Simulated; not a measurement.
# Cu2F4, r2SCAN: a self-consistent calculation at fixed positions

Program: an electronic-structure code (development build), plane waves with its own PAW datasets. The cell is a known structure type with other elements put in, at an estimated volume. It was generated, and needn't be a real material.

## Input

Lengths are in Å, energies in eV and positions fractional. Keys for the starting density, mixing and convergence are left out.

```yaml
crystal:
  lattice:
    - [4.71408552, 0.0, 0.0]
    - [0.0, 4.71408552, 0.0]
    - [0.0, 0.0, 3.09881202]
  atoms:
    - { symbol: Cu, position: [0.0, 0.0, 0.0], spin: 1.0 }
    - { symbol: Cu, position: [0.5, 0.5, 0.5], spin: -1.0 }
    - { symbol: F, position: [0.304, 0.304, 0.0] }
    - { symbol: F, position: [0.696, 0.696, 0.0] }
    - { symbol: F, position: [0.804, 0.196, 0.5] }
    - { symbol: F, position: [0.196, 0.804, 0.5] }
kpoints:
  mp_grid: { grid: [4, 4, 6], shift: [0.0, 0.0, 0.0] }
magnetization:
  spin_polarized: true
scf:
  occupations: { method: fermi_dirac }
hamiltonian:
  pseudopotentials: { kind: paw }
  xc: r2scan
basis:
  ecutwfc: 500
```

## Result

- Free energy: -16500.5643 eV per cell, -2750.0940 eV per atom (its zero depends on the PAW datasets)
- Energy extrapolated to zero smearing: -16500.5186 eV per cell
- Valence electrons: 66
- k-points at the start of the run: 28
- Spin: collinear
- Total spin moment of the cell: about 2.0 μB

Electrons near each atom are the smooth valence density's integral over a sphere (radii in Å: Cu 1.40, F 0.96). The spheres may overlap, only waves up to 11 Å⁻¹ are summed, and the values aren't ionic charges. The spin moments are the program's own, from other spheres that don't overlap.

| Atom | Electrons | Spin moment, μB |
|---|---|---|
| Cu 1 | 18.67 | 0.77 |
| Cu 2 | 18.67 | 0.77 |
| F 3 | 6.74 | 0.12 |
| F 4 | 6.74 | 0.12 |
| F 5 | 6.74 | 0.12 |
| F 6 | 6.74 | 0.12 |

Long-wave Fourier components of the smooth valence density, as its integral over the cell times exp(-iG·r), in electrons:

| h k l | d, Å | Re | Im |
|---|---|---|---|
| 1 1 0 | 3.333 | 32.5 | 0.00 |
| 1 -1 0 | 3.333 | 32.5 | 0.00 |
| 0 1 1 | 2.589 | 20.2 | 0.00 |
| 0 1 -1 | 2.589 | 20.2 | 0.00 |
| 1 0 1 | 2.589 | 20.2 | 0.00 |
| 1 0 -1 | 2.589 | 20.2 | 0.00 |
| 0 2 0 | 2.357 | 11.0 | 0.00 |
| 2 0 0 | 2.357 | 11.0 | 0.00 |
| 1 1 1 | 2.270 | -16.1 | 0.00 |
| 1 1 -1 | 2.270 | -16.1 | 0.00 |
| 1 -1 1 | 2.270 | 16.1 | 0.00 |
| 1 -1 -1 | 2.270 | 16.1 | 0.00 |
| 1 2 0 | 2.108 | 9.99 | 0.00 |
| 1 -2 0 | 2.108 | -9.99 | 0.00 |

This state isn't known to be the ground state.
